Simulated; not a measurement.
# Ce12Ru4, a composed functional: a self-consistent calculation at fixed positions

Program: an electronic-structure code (development build), plane waves with its own PAW datasets. The cell is strained, with displaced atoms. It was generated, and needn't be a real material.

## Input

Lengths are in Å, energies in eV and positions fractional. Keys for the starting density, mixing and convergence are left out.

```yaml
crystal:
  lattice:
    - [7.27513338, -0.0073154, -0.01192822]
    - [-0.00996296, 9.92403501, -0.00038115]
    - [-0.01057267, -0.00024806, 6.44004272]
  atoms:
    - { symbol: Ce, position: [0.16598274, 0.06773696, 0.66452509] }
    - { symbol: Ce, position: [0.32341058, 0.94324394, 0.15922398] }
    - { symbol: Ce, position: [0.67110858, 0.43506082, 0.81978894] }
    - { symbol: Ce, position: [0.82202958, 0.55913707, 0.3361348] }
    - { symbol: Ce, position: [0.81420661, 0.93856065, 0.34401767] }
    - { symbol: Ce, position: [0.67809233, 0.06740328, 0.83870586] }
    - { symbol: Ce, position: [0.32681466, 0.56165303, 0.16515663] }
    - { symbol: Ce, position: [0.16711563, 0.44970256, 0.66729092] }
    - { symbol: Ce, position: [0.04781931, 0.25120546, 0.14165398] }
    - { symbol: Ce, position: [0.45897596, 0.7521964, 0.6606861] }
    - { symbol: Ce, position: [0.55391503, 0.24396171, 0.35149422] }
    - { symbol: Ce, position: [0.9504681, 0.75079916, 0.8258141] }
    - { symbol: Ru, position: [0.36586653, 0.24623435, 0.95091027] }
    - { symbol: Ru, position: [0.13183145, 0.75882187, 0.45531218] }
    - { symbol: Ru, position: [0.85612776, 0.24831938, 0.51852401] }
    - { symbol: Ru, position: [0.63165527, 0.7589355, 0.02316362] }
kpoints:
  mp_grid: { grid: [3, 2, 3], shift: [0.0, 0.5, 0.0] }
magnetization:
  spin_polarized: false
scf:
  occupations: { method: fermi_dirac }
  lower_state_search: "off"
hamiltonian:
  pseudopotentials: { kind: paw }
  xc: { exchange: b88, correlation: pbe }
basis:
  ecutwfc: 420
```

## Result

- Free energy: -102792.4100 eV per cell, -6424.5256 eV per atom (its zero depends on the PAW datasets)
- Energy extrapolated to zero smearing: -102791.2498 eV per cell
- Valence electrons: 208
- k-points at the start of the run: 9
- Spin: not polarised

Electrons near each atom are the smooth valence density's integral over a sphere (radii in Å: Ce 1.40, Ru 1.40). The spheres may overlap, only waves up to 11 Å⁻¹ are summed, and the values aren't ionic charges.

| Atom | Electrons |
|---|---|
| Ce 1 | 9.38 |
| Ce 2 | 9.37 |
| Ce 3 | 9.38 |
| Ce 4 | 9.36 |
| Ce 5 | 9.38 |
| Ce 6 | 9.39 |
| Ce 7 | 9.35 |
| Ce 8 | 9.37 |
| Ce 9 | 9.49 |
| Ce 10 | 9.50 |
| Ce 11 | 9.58 |
| Ce 12 | 9.50 |
| Ru 13 | 15.21 |
| Ru 14 | 15.20 |
| Ru 15 | 15.34 |
| Ru 16 | 15.24 |

Long-wave Fourier components of the smooth valence density, as its integral over the cell times exp(-iG·r), in electrons:

| h k l | d, Å | Re | Im |
|---|---|---|---|
| 0 1 0 | 9.924 | 2.33 | -0.74 |
| 1 0 0 | 7.275 | -0.64 | 2.32 |
| 0 0 1 | 6.440 | -1.31 | 2.34 |
| 1 -1 0 | 5.873 | -1.71 | 0.18 |
| 1 1 0 | 5.862 | 0.35 | 0.65 |
| 0 1 -1 | 5.402 | -4.17 | 0.51 |
| 0 1 1 | 5.402 | 5.72 | -1.15 |
| 0 2 0 | 4.962 | -38.6 | 0.15 |
| 1 0 -1 | 4.830 | -31.7 | -1.69 |
| 1 0 1 | 4.814 | -31.7 | -4.55 |
| 1 -1 -1 | 4.345 | 29.6 | -0.45 |
| 1 1 -1 | 4.341 | -31.9 | 0.66 |
| 1 -1 1 | 4.334 | 31.2 | 6.46 |
| 1 1 1 | 4.329 | -33.6 | -3.83 |

This state isn't known to be the ground state.
